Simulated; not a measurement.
# O2Pd, r2SCAN +U with spin-orbit coupling: a self-consistent calculation at fixed positions

Program: an electronic-structure code (development build), plane waves with its own PAW datasets. The cell is a crystal's, with a point defect. It was generated, and needn't be a real material.

## Input

Lengths are in Å, energies in eV and positions fractional. Keys for the starting density, mixing and convergence are left out.

```yaml
crystal:
  lattice:
    - [3.099596, -0.016547, 0.001066]
    - [-0.016547, 3.094055, 0.004279]
    - [0.001874, 0.007523, 5.454732]
  atoms:
    - { symbol: O, position: [0.001507, 0.028028, 0.259211] }
    - { symbol: O, position: [0.900582, 0.940992, 0.786099] }
    - { symbol: Pd, position: [0.948868, 0.454214, 0.5402], spin: 1, spin_axis: [0.00034, 0.00138, 1.0] }
kpoints:
  mp_grid: { grid: [6, 6, 4], shift: [0.0, 0.0, 0.5] }
magnetization:
  noncollinear: true
  spin_orbit: true
scf:
  occupations: { method: fermi_dirac }
hamiltonian:
  pseudopotentials: { kind: paw_fr }
  xc: r2scan
  hubbard:
    projectors: all-electron-ortho-atomic
    sites: [{ species: Pd, l: d, u_eff: 0.83 }]
basis:
  ecutwfc: 500
```

## Result

- Free energy: -8108.6643 eV per cell, -2702.8881 eV per atom (its zero depends on the PAW datasets)
- Energy extrapolated to zero smearing: -8108.6486 eV per cell
- Valence electrons: 30
- k-points at the start of the run: 144
- Spin: spinor wavefunctions
- Total spin moment of the cell: about (0.0, 0.0, 2.0) μB

Electrons near each atom are the smooth valence density's integral over a sphere (radii in Å: O 0.95, Pd 1.40). The spheres may overlap, only waves up to 11 Å⁻¹ are summed, and the values aren't ionic charges. The spin moments are the program's own, under a smooth weight round each atom that overlaps its neighbours', so an atom can show some of a neighbour's spin and they needn't add up to the total.

| Atom | Electrons | Spin moment (x, y, z), μB |
|---|---|---|
| O 1 | 5.31 | 0.00, 0.00, 0.82 |
| O 2 | 5.37 | 0.00, 0.00, 0.72 |
| Pd 3 | 17.20 | 0.00, 0.00, 0.38 |

Eigenvalues of the Hubbard occupation matrices (spin and orbital together):

- Pd 3 4d: 0.50 0.56 0.83 0.86 0.92 0.96 0.97 0.98 0.99 0.99

Long-wave Fourier components of the smooth valence density, as the integral over the cell of the density times exp(-iG·r), in electrons:

| h k l | d, Å | Re | Im |
|---|---|---|---|
| 0 0 1 | 5.455 | -13.9 | 3.71 |
| 1 0 0 | 3.099 | 19.2 | 6.26 |
| 0 1 0 | 3.094 | -2.90 | -2.54 |
| 0 0 2 | 2.727 | 1.81 | -2.98 |
| 1 0 1 | 2.696 | -12.3 | -1.04 |
| 0 1 1 | 2.694 | 9.06 | 0.48 |
| 1 0 -1 | 2.694 | -5.96 | -4.30 |
| 0 1 -1 | 2.688 | 11.7 | 6.04 |
| 1 -1 0 | 2.201 | -1.99 | 1.10 |
| 1 1 0 | 2.178 | -1.85 | -2.63 |
| 0 1 2 | 2.049 | -13.3 | 2.77 |
| 1 0 2 | 2.048 | 1.49 | -1.54 |
| 1 0 -2 | 2.047 | 0.82 | 2.72 |
| 0 1 -2 | 2.043 | -10.3 | -7.52 |

This state isn't known to be the ground state.
